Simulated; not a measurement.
# O8RbI4, PBE: a self-consistent calculation at fixed positions

Program: an electronic-structure code (development build), plane waves with its own PAW datasets. The cell is a known structure type with other elements put in, then strained and with its atoms displaced. It was generated, and needn't be a real material.

## Input

Lengths are in Å, energies in eV and positions fractional. Keys for the starting density, mixing and convergence are left out.

```yaml
crystal:
  lattice:
    - [-0.005911, 3.533348, -0.023229]
    - [0.126757, -1.821456, 8.534072]
    - [8.432256, -1.780681, 0.082098]
  atoms:
    - { symbol: O, position: [0.197576, 0.633964, 0.72075] }
    - { symbol: O, position: [0.807074, 0.391303, 0.239155] }
    - { symbol: O, position: [0.150911, 0.338424, 0.930614] }
    - { symbol: O, position: [0.863356, 0.661595, 0.045931] }
    - { symbol: Rb, position: [0.57332, 0.034668, 0.001669] }
    - { symbol: O, position: [0.488269, 0.714311, 0.372802] }
    - { symbol: O, position: [0.401794, 0.292575, 0.613411] }
    - { symbol: I, position: [0.138534, 0.842155, 0.538397] }
    - { symbol: I, position: [0.812607, 0.182352, 0.506359] }
    - { symbol: O, position: [0.292963, 0.020685, 0.36215] }
    - { symbol: O, position: [0.810537, 0.948865, 0.649453] }
    - { symbol: I, position: [0.365621, 0.525995, 0.186656] }
    - { symbol: I, position: [0.670418, 0.486006, 0.794853] }
kpoints:
  mp_grid: { grid: [5, 2, 2], shift: [0.0, 0.0, 0.5] }
magnetization:
  spin_polarized: false
scf:
  occupations: { method: fermi_dirac }
  lower_state_search: "off"
hamiltonian:
  pseudopotentials: { kind: paw }
  xc: pbe
basis:
  ecutwfc: 420
```

## Result

- Free energy: -37836.9683 eV per cell, -2910.5360 eV per atom (its zero depends on the PAW datasets)
- Energy extrapolated to zero smearing: -37836.8802 eV per cell
- Valence electrons: 125
- k-points at the start of the run: 10
- Spin: not polarised

Electrons near each atom are the smooth valence density's integral over a sphere (radii in Å: O 0.95, Rb 1.40, I 1.40). The spheres may overlap, only waves up to 11 Å⁻¹ are summed, and the values aren't ionic charges.

| Atom | Electrons |
|---|---|
| O 1 | 5.51 |
| O 2 | 5.53 |
| O 3 | 5.40 |
| O 4 | 5.41 |
| Rb 5 | 7.42 |
| O 6 | 5.41 |
| O 7 | 5.53 |
| I 8 | 14.91 |
| I 9 | 14.95 |
| O 10 | 5.48 |
| O 11 | 5.57 |
| I 12 | 14.79 |
| I 13 | 14.75 |

Long-wave Fourier components of the smooth valence density, as its integral over the cell times exp(-iG·r), in electrons:

| h k l | d, Å | Re | Im |
|---|---|---|---|
| 0 1 0 | 8.521 | -14.3 | 0.12 |
| 0 0 1 | 8.427 | -17.9 | 5.38 |
| 0 1 1 | 6.061 | -23.9 | 1.00 |
| 0 1 -1 | 5.924 | -28.3 | -2.11 |
| 0 2 0 | 4.260 | 11.7 | -0.20 |
| 0 0 2 | 4.214 | 5.96 | -10.1 |
| 0 2 1 | 3.837 | 13.9 | -7.48 |
| 0 1 2 | 3.812 | 38.6 | -4.07 |
| 0 2 -1 | 3.768 | 28.9 | -2.42 |
| 0 1 -2 | 3.743 | 29.2 | -4.55 |
| 1 -1 -1 | 3.402 | -3.50 | 0.16 |
| 1 -1 0 | 3.392 | -3.59 | -2.08 |
| 1 0 0 | 3.382 | -4.49 | 1.83 |
| 1 0 -1 | 3.380 | 0.81 | -3.46 |

This state isn't known to be the ground state.
